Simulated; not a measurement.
# HoH2, a composed functional: a self-consistent calculation at fixed positions

Program: an electronic-structure code (development build), plane waves with its own PAW datasets. The cell matches entry 9009018 of the Crystallography Open Database, at 1.046 times its volume per atom.

## Input

Lengths are in Å, energies in eV and positions fractional. Keys for the starting density, mixing and convergence are left out.

```yaml
crystal:
  lattice:
    - [0.0, 2.621299, 2.621299]
    - [2.621299, 0.0, 2.621299]
    - [2.621299, 2.621299, 0.0]
  atoms:
    - { symbol: Ho, position: [0.0, 0.0, 0.0] }
    - { symbol: H, position: [0.25, 0.25, 0.25] }
    - { symbol: H, position: [0.75, 0.75, 0.75] }
kpoints:
  mp_grid: { grid: [4, 4, 4], shift: [0, 0, 0] }
magnetization:
  spin_polarized: false
scf:
  occupations: { method: fermi_dirac }
hamiltonian:
  pseudopotentials: { kind: paw }
  xc: { exchange: pbe, correlation: pbe, exx: { coeff: 0.305 } }
basis:
  ecutwfc: 420
```

## Result

The hybrid ran on the mesh above. Its free energy and density were then corrected to a 6×6×6 mesh, by adding the change that a PBE run showed between the two meshes.

- Free energy: -11346.5515 eV per cell, -3782.1838 eV per atom (its zero depends on the PAW datasets)
- Valence electrons: 23
- Spin: not polarised

Electrons near each atom are the smooth valence density's integral over a sphere (radii in Å: Ho 1.40, H 0.66). The spheres may overlap, only waves up to 11 Å⁻¹ are summed, and the values aren't ionic charges.

| Atom | Electrons |
|---|---|
| Ho 1 | 18.75 |
| H 2 | 0.69 |
| H 3 | 0.69 |

Long-wave Fourier components of the smooth valence density, as its integral over the cell times exp(-iG·r), in electrons:

| h k l | d, Å | Re | Im |
|---|---|---|---|
| 0 0 1 | 3.027 | 13.4 | 0.00 |
| 0 1 0 | 3.027 | 13.4 | 0.00 |
| 1 0 0 | 3.027 | 13.4 | 0.00 |
| 1 1 1 | 3.027 | 13.4 | 0.00 |
| 0 1 1 | 2.621 | 10.8 | 0.00 |
| 1 0 1 | 2.621 | 10.8 | 0.00 |
| 1 1 0 | 2.621 | 10.8 | 0.00 |
| 0 1 -1 | 1.853 | 9.30 | 0.00 |
| 1 0 -1 | 1.853 | 9.28 | 0.00 |
| 1 1 2 | 1.853 | 9.30 | 0.00 |
| 1 -1 0 | 1.853 | 9.28 | 0.00 |
| 1 2 1 | 1.853 | 9.30 | 0.00 |
| 2 1 1 | 1.853 | 9.28 | 0.00 |
| 0 1 2 | 1.581 | 6.59 | 0.00 |

A later search on this cell and these settings reached a lower state, so the state above isn't the ground state.
